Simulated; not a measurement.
# K2Cu4S8Ta2, r2SCAN: a self-consistent calculation at fixed positions

Program: an electronic-structure code (development build), plane waves with its own PAW datasets. The cell is a known structure type with other elements put in, at an estimated volume. It was generated, and needn't be a real material.

## Input

Lengths are in Å, energies in eV and positions fractional. Keys for the starting density, mixing and convergence are left out.

```yaml
crystal:
  lattice:
    - [-7.319555, 0.0, 0.0]
    - [0.0, 0.0, 5.407032]
    - [0.0, 8.993729, 2.703516]
  atoms:
    - { symbol: K, position: [0.75, 0.4399, 0.635] }
    - { symbol: K, position: [0.25, 0.0749, 0.365] }
    - { symbol: Cu, position: [0.0, 0.5208, 0.0] }
    - { symbol: Cu, position: [0.5, 0.5208, 0.0] }
    - { symbol: S, position: [0.75, 0.0394, 0.4266] }
    - { symbol: S, position: [0.25, 0.466, 0.5734] }
    - { symbol: Ta, position: [0.75, 0.3901, 0.221] }
    - { symbol: Ta, position: [0.25, 0.6111, 0.779] }
    - { symbol: S, position: [0.9928, 0.8562, 0.781] }
    - { symbol: S, position: [0.0072, 0.6372, 0.219] }
    - { symbol: S, position: [0.5072, 0.8562, 0.781] }
    - { symbol: S, position: [0.4928, 0.6372, 0.219] }
    - { symbol: Cu, position: [0.75, 0.893, 0.2162] }
    - { symbol: Cu, position: [0.25, 0.1092, 0.7838] }
    - { symbol: S, position: [0.75, 0.2499, 0.0074] }
    - { symbol: S, position: [0.25, 0.2573, 0.9926] }
kpoints:
  mp_grid: { grid: [3, 4, 2], shift: [0.5, 0.0, 0.5] }
magnetization:
  spin_polarized: false
scf:
  occupations: { method: fermi_dirac }
  lower_state_search: "off"
hamiltonian:
  pseudopotentials: { kind: paw }
  xc: r2scan
basis:
  ecutwfc: 500
```

## Result

- Free energy: -56760.9790 eV per cell, -3547.5612 eV per atom (its zero depends on the PAW datasets)
- Energy extrapolated to zero smearing: -56760.9790 eV per cell
- Valence electrons: 168
- k-points at the start of the run: 8
- Spin: not polarised

Electrons near each atom are the smooth valence density's integral over a sphere (radii in Å: K 1.40, Cu 1.40, S 1.32, Ta 1.40). The spheres may overlap, only waves up to 11 Å⁻¹ are summed, and the values aren't ionic charges.

| Atom | Electrons |
|---|---|
| K 1 | 7.81 |
| K 2 | 7.81 |
| Cu 3 | 18.89 |
| Cu 4 | 18.89 |
| S 5 | 5.43 |
| S 6 | 5.43 |
| Ta 7 | 11.61 |
| Ta 8 | 11.61 |
| S 9 | 5.48 |
| S 10 | 5.48 |
| S 11 | 5.48 |
| S 12 | 5.48 |
| Cu 13 | 18.87 |
| Cu 14 | 18.87 |
| S 15 | 5.52 |
| S 16 | 5.52 |

Long-wave Fourier components of the smooth valence density, as its integral over the cell times exp(-iG·r), in electrons:

| h k l | d, Å | Re | Im |
|---|---|---|---|
| 0 0 1 | 8.994 | 43.2 | 0.00 |
| 1 0 1 | 5.677 | 47.5 | 0.00 |
| 1 0 -1 | 5.677 | -47.5 | 0.00 |
| 0 1 0 | 5.178 | -23.5 | 1.56 |
| 0 1 1 | 5.178 | -23.5 | 1.56 |
| 0 0 2 | 4.497 | -18.0 | 0.00 |
| 1 1 0 | 4.227 | -9.67 | -2.98 |
| 1 1 1 | 4.227 | 9.67 | 2.98 |
| 1 -1 0 | 4.227 | 9.67 | -2.98 |
| 1 -1 -1 | 4.227 | -9.67 | 2.98 |
| 0 1 2 | 4.015 | -37.5 | 6.21 |
| 0 1 -1 | 4.015 | -37.5 | 6.21 |
| 1 0 2 | 3.832 | 25.6 | 0.00 |
| 1 0 -2 | 3.832 | -25.6 | 0.00 |

This state isn't known to be the ground state.
